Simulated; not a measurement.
# RbF3Co, a composed functional: a self-consistent calculation at fixed positions

Program: an electronic-structure code (development build), plane waves with its own PAW datasets. The cell is a known structure type with other elements put in, at an estimated volume. It was generated, and needn't be a real material.

## Input

Lengths are in Å, energies in eV and positions fractional. Keys for the starting density, mixing and convergence are left out.

```yaml
crystal:
  lattice:
    - [4.20384403, 0.0, 0.0]
    - [0.0, 4.20384403, 0.0]
    - [0.0, 0.0, 4.20384403]
  atoms:
    - { symbol: Rb, position: [0.0, 0.0, 0.0] }
    - { symbol: F, position: [0.5, 0.5, 0.0] }
    - { symbol: F, position: [0.0, 0.5, 0.5] }
    - { symbol: F, position: [0.5, 0.0, 0.5] }
    - { symbol: Co, position: [0.5, 0.5, 0.5] }
kpoints:
  mp_grid: { grid: [4, 4, 4], shift: [0.5, 0.5, 0.5] }
magnetization:
  spin_polarized: false
scf:
  occupations: { method: gaussian, width: 0.0328 }
  lower_state_search: "off"
hamiltonian:
  pseudopotentials: { kind: paw }
  xc: { exchange: r2scan, correlation: pbe }
basis:
  ecutwfc: 500
```

## Result

- Free energy: -10840.2684 eV per cell, -2168.0537 eV per atom (its zero depends on the PAW datasets)
- Energy extrapolated to zero smearing: -10840.2643 eV per cell
- Valence electrons: 47
- k-points at the start of the run: 4
- Spin: not polarised

Electrons near each atom are the smooth valence density's integral over a sphere (radii in Å: Rb 1.40, F 0.96, Co 1.39). The spheres may overlap, only waves up to 11 Å⁻¹ are summed, and the values aren't ionic charges.

| Atom | Electrons |
|---|---|
| Rb 1 | 7.50 |
| F 2 | 6.72 |
| F 3 | 6.72 |
| F 4 | 6.72 |
| Co 5 | 16.24 |

Long-wave Fourier components of the smooth valence density, as its integral over the cell times exp(-iG·r), in electrons:

| h k l | d, Å | Re | Im |
|---|---|---|---|
| 0 0 1 | 4.204 | -14.6 | 0.00 |
| 0 1 0 | 4.204 | -14.6 | 0.00 |
| 1 0 0 | 4.204 | -14.6 | 0.00 |
| 0 1 1 | 2.973 | 11.0 | 0.00 |
| 0 1 -1 | 2.973 | 11.0 | 0.00 |
| 1 0 1 | 2.973 | 11.0 | 0.00 |
| 1 0 -1 | 2.973 | 11.0 | 0.00 |
| 1 1 0 | 2.973 | 11.0 | 0.00 |
| 1 -1 0 | 2.973 | 11.0 | 0.00 |
| 1 1 1 | 2.427 | 6.29 | 0.00 |
| 1 1 -1 | 2.427 | 6.29 | 0.00 |
| 1 -1 1 | 2.427 | 6.29 | 0.00 |
| 1 -1 -1 | 2.427 | 6.29 | 0.00 |
| 0 0 2 | 2.102 | 24.8 | 0.00 |

This state isn't known to be the ground state.
